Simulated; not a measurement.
# Ni2Te2, PBE: a self-consistent calculation at fixed positions

Program: an electronic-structure code (development build), plane waves with its own PAW datasets. The cell is a known structure type with other elements put in, at an estimated volume. It was generated, and needn't be a real material.

## Input

Lengths are in Å, energies in eV and positions fractional. Keys for the starting density, mixing and convergence are left out.

```yaml
crystal:
  lattice:
    - [2.172066, 3.762124, 0.0]
    - [-2.172066, 3.762124, 0.0]
    - [0.0, 0.0, 7.044797]
  atoms:
    - { symbol: Ni, position: [0.33333, 0.33334, 0.0], spin: 2, spin_axis: [1.0, 0.0, 0.0] }
    - { symbol: Ni, position: [0.66666, 0.66667, 0.5], spin: 2, spin_axis: [-0.5, 0.86602, 0.0] }
    - { symbol: Te, position: [0.33333, 0.33334, 0.385] }
    - { symbol: Te, position: [0.66666, 0.66667, 0.885] }
kpoints:
  mp_grid: { grid: [5, 5, 3], shift: [0.0, 0.0, 0.0] }
magnetization:
  noncollinear: true
  spin_orbit: false
scf:
  occupations: { method: gaussian, width: 0.0576 }
hamiltonian:
  pseudopotentials: { kind: paw }
  xc: pbe
basis:
  ecutwfc: 420
```

## Result

- Free energy: -25638.8378 eV per cell, -6409.7095 eV per atom (its zero depends on the PAW datasets)
- Energy extrapolated to zero smearing: -25638.8335 eV per cell
- Valence electrons: 68
- k-points at the start of the run: 10
- Spin: spinor wavefunctions, with every site's spin moment under 0.01 μB

Electrons near each atom are the smooth valence density's integral over a sphere (radii in Å: Ni 1.38, Te 1.40). The spheres may overlap, only waves up to 11 Å⁻¹ are summed, and the values aren't ionic charges.

| Atom | Electrons |
|---|---|
| Ni 1 | 17.34 |
| Ni 2 | 17.34 |
| Te 3 | 14.04 |
| Te 4 | 14.04 |

Long-wave Fourier components of the smooth valence density, as the integral over the cell of the density times exp(-iG·r), in electrons:

| h k l | d, Å | Re | Im |
|---|---|---|---|
| 0 1 0 | 3.762 | -25.9 | 0.00 |
| 1 0 0 | 3.762 | -25.9 | 0.00 |
| 1 1 0 | 3.762 | -25.9 | 0.00 |
| 0 0 2 | 3.522 | 31.7 | 21.0 |
| 0 1 1 | 3.319 | -11.6 | -11.4 |
| 0 1 -1 | 3.319 | 11.6 | -11.4 |
| 1 0 1 | 3.319 | -11.6 | -11.4 |
| 1 0 -1 | 3.319 | 11.6 | -11.4 |
| 1 1 1 | 3.319 | 11.6 | 11.4 |
| 1 1 -1 | 3.319 | -11.6 | 11.4 |
| 0 1 2 | 2.571 | -13.5 | -8.01 |
| 0 1 -2 | 2.571 | -13.5 | 8.01 |
| 1 0 2 | 2.571 | -13.5 | -8.01 |
| 1 0 -2 | 2.571 | -13.5 | 8.01 |

This state isn't known to be the ground state.
